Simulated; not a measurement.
# Sb4Ag4Mg4, PBE: a self-consistent calculation at fixed positions

Program: an electronic-structure code (development build), plane waves with its own PAW datasets. The cell is disordered. It was generated, and needn't be a real material.

## Input

Lengths are in Å, energies in eV and positions fractional. Keys for the starting density, mixing and convergence are left out.

```yaml
crystal:
  lattice:
    - [5.520122, -0.429911, 0.735244]
    - [0.056675, 7.085638, 0.340089]
    - [-0.562318, -0.343604, 6.826992]
  atoms:
    - { symbol: Sb, position: [0.336176, 0.924575, 0.636232] }
    - { symbol: Sb, position: [0.535272, 0.320653, 0.568618] }
    - { symbol: Sb, position: [0.94414, 0.647792, 0.0288] }
    - { symbol: Sb, position: [0.594436, 0.348653, 0.975662] }
    - { symbol: Ag, position: [0.828016, 0.885089, 0.716578] }
    - { symbol: Ag, position: [0.087684, 0.133805, 0.980556] }
    - { symbol: Ag, position: [0.941017, 0.14108, 0.39341] }
    - { symbol: Ag, position: [0.451889, 0.736794, 0.990981] }
    - { symbol: Mg, position: [0.469606, 0.05609, 0.252062] }
    - { symbol: Mg, position: [0.998485, 0.512077, 0.638078] }
    - { symbol: Mg, position: [0.654854, 0.695514, 0.376338] }
    - { symbol: Mg, position: [0.251674, 0.459733, 0.269673] }
kpoints:
  mp_grid: { grid: [3, 3, 3], shift: [0.5, 0.0, 0.5] }
magnetization:
  spin_polarized: false
scf:
  occupations: { method: fermi_dirac }
  lower_state_search: "off"
hamiltonian:
  pseudopotentials: { kind: paw }
  xc: pbe
basis:
  ecutwfc: 420
```

## Result

- Free energy: -63994.2545 eV per cell, -5332.8545 eV per atom (its zero depends on the PAW datasets)
- Energy extrapolated to zero smearing: -63994.1863 eV per cell
- Valence electrons: 176
- k-points at the start of the run: 14
- Spin: not polarised

Electrons near each atom are the smooth valence density's integral over a sphere (radii in Å: Sb 1.40, Ag 1.40, Mg 1.40). The spheres may overlap, only waves up to 11 Å⁻¹ are summed, and the values aren't ionic charges.

| Atom | Electrons |
|---|---|
| Sb 1 | 13.11 |
| Sb 2 | 13.18 |
| Sb 3 | 13.20 |
| Sb 4 | 13.16 |
| Ag 5 | 18.10 |
| Ag 6 | 17.95 |
| Ag 7 | 18.04 |
| Ag 8 | 18.11 |
| Mg 9 | 8.98 |
| Mg 10 | 8.90 |
| Mg 11 | 8.97 |
| Mg 12 | 9.04 |

Long-wave Fourier components of the smooth valence density, as the integral over the cell of the density times exp(-iG·r), in electrons:

| h k l | d, Å | Re | Im |
|---|---|---|---|
| 0 1 0 | 7.080 | 12.4 | 0.13 |
| 0 0 1 | 6.849 | 9.17 | 6.89 |
| 1 0 0 | 5.566 | -0.43 | 7.28 |
| 0 1 1 | 4.923 | -23.0 | 20.6 |
| 0 1 -1 | 4.922 | 4.95 | 3.32 |
| 1 -1 0 | 4.515 | 15.7 | 5.35 |
| 1 0 1 | 4.438 | -8.84 | -5.47 |
| 1 1 0 | 4.249 | 2.77 | -11.1 |
| 1 0 -1 | 4.210 | 6.20 | -13.6 |
| 1 -1 1 | 3.847 | 20.9 | -2.45 |
| 1 -1 -1 | 3.697 | -10.9 | -3.04 |
| 1 1 1 | 3.679 | -3.80 | -11.4 |
| 1 1 -1 | 3.545 | 9.75 | -14.2 |
| 0 2 0 | 3.540 | -9.07 | -7.47 |

This state isn't known to be the ground state.
